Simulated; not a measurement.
# Sn4Se8, r2SCAN: a self-consistent calculation at fixed positions

Program: an electronic-structure code (development build), plane waves with its own PAW datasets. The cell is a slab in vacuum. It was generated, and needn't be a real material.

## Input

Lengths are in Å, energies in eV and positions fractional. Keys for the starting density, mixing and convergence are left out.

```yaml
crystal:
  lattice:
    - [12.773904, 0.0, 0.0]
    - [-0.576584, -3.747623, 0.0]
    - [0.0, 0.0, 13.653425]
  atoms:
    - { symbol: Sn, position: [0.222474, 0.06393, 0.049897] }
    - { symbol: Sn, position: [0.717909, 0.375757, 0.184958] }
    - { symbol: Sn, position: [0.155074, 0.580252, 0.279213] }
    - { symbol: Sn, position: [0.648186, 0.877723, 0.372683] }
    - { symbol: Se, position: [0.856578, 0.440038, 0.06795] }
    - { symbol: Se, position: [0.32293, 0.743253, 0.17335] }
    - { symbol: Se, position: [0.79265, 0.919613, 0.298187] }
    - { symbol: Se, position: [0.238754, 0.093576, 0.375679] }
    - { symbol: Se, position: [0.591696, 0.770532, 0.082293] }
    - { symbol: Se, position: [0.063101, 0.04972, 0.177113] }
    - { symbol: Se, position: [0.523071, 0.223787, 0.310091] }
    - { symbol: Se, position: [0.996514, 0.483668, 0.411575] }
kpoints:
  mp_grid: { grid: [2, 5, 1], shift: [0.0, 0.5, 0.0] }
magnetization:
  spin_polarized: false
scf:
  occupations: { method: fermi_dirac }
  lower_state_search: "off"
hamiltonian:
  pseudopotentials: { kind: paw }
  xc: r2scan
basis:
  ecutwfc: 500
```

## Result

- Free energy: -67974.9057 eV per cell, -5664.5755 eV per atom (its zero depends on the PAW datasets)
- Energy extrapolated to zero smearing: -67974.7239 eV per cell
- Valence electrons: 184
- k-points at the start of the run: 6
- Spin: not polarised

Electrons near each atom are the smooth valence density's integral over a sphere (radii in Å: Sn 1.40, Se 1.40). The spheres may overlap, only waves up to 11 Å⁻¹ are summed, and the values aren't ionic charges.

| Atom | Electrons |
|---|---|
| Sn 1 | 12.14 |
| Sn 2 | 12.32 |
| Sn 3 | 12.41 |
| Sn 4 | 12.71 |
| Se 5 | 14.90 |
| Se 6 | 15.05 |
| Se 7 | 15.53 |
| Se 8 | 15.04 |
| Se 9 | 14.80 |
| Se 10 | 15.10 |
| Se 11 | 15.01 |
| Se 12 | 14.72 |

Long-wave Fourier components of the smooth valence density, as its integral over the cell times exp(-iG·r), in electrons:

| h k l | d, Å | Re | Im |
|---|---|---|---|
| 0 0 1 | 13.653 | 13.5 | -130 |
| 1 0 0 | 12.625 | 8.67 | 2.35 |
| 1 0 1 | 9.270 | -1.98 | -0.47 |
| 1 0 -1 | 9.270 | -5.47 | 5.10 |
| 0 0 2 | 6.827 | -26.4 | -0.73 |
| 2 0 0 | 6.313 | -24.5 | -27.5 |
| 1 0 2 | 6.005 | 6.76 | 1.33 |
| 1 0 -2 | 6.005 | 5.48 | 0.34 |
| 2 0 1 | 5.730 | -34.4 | 24.8 |
| 2 0 -1 | 5.730 | 9.06 | -11.9 |
| 2 0 2 | 4.635 | 17.1 | 15.4 |
| 2 0 -2 | 4.635 | -1.31 | 2.58 |
| 0 0 3 | 4.551 | 20.4 | -33.8 |
| 1 0 3 | 4.282 | -6.44 | 3.25 |

This state isn't known to be the ground state.
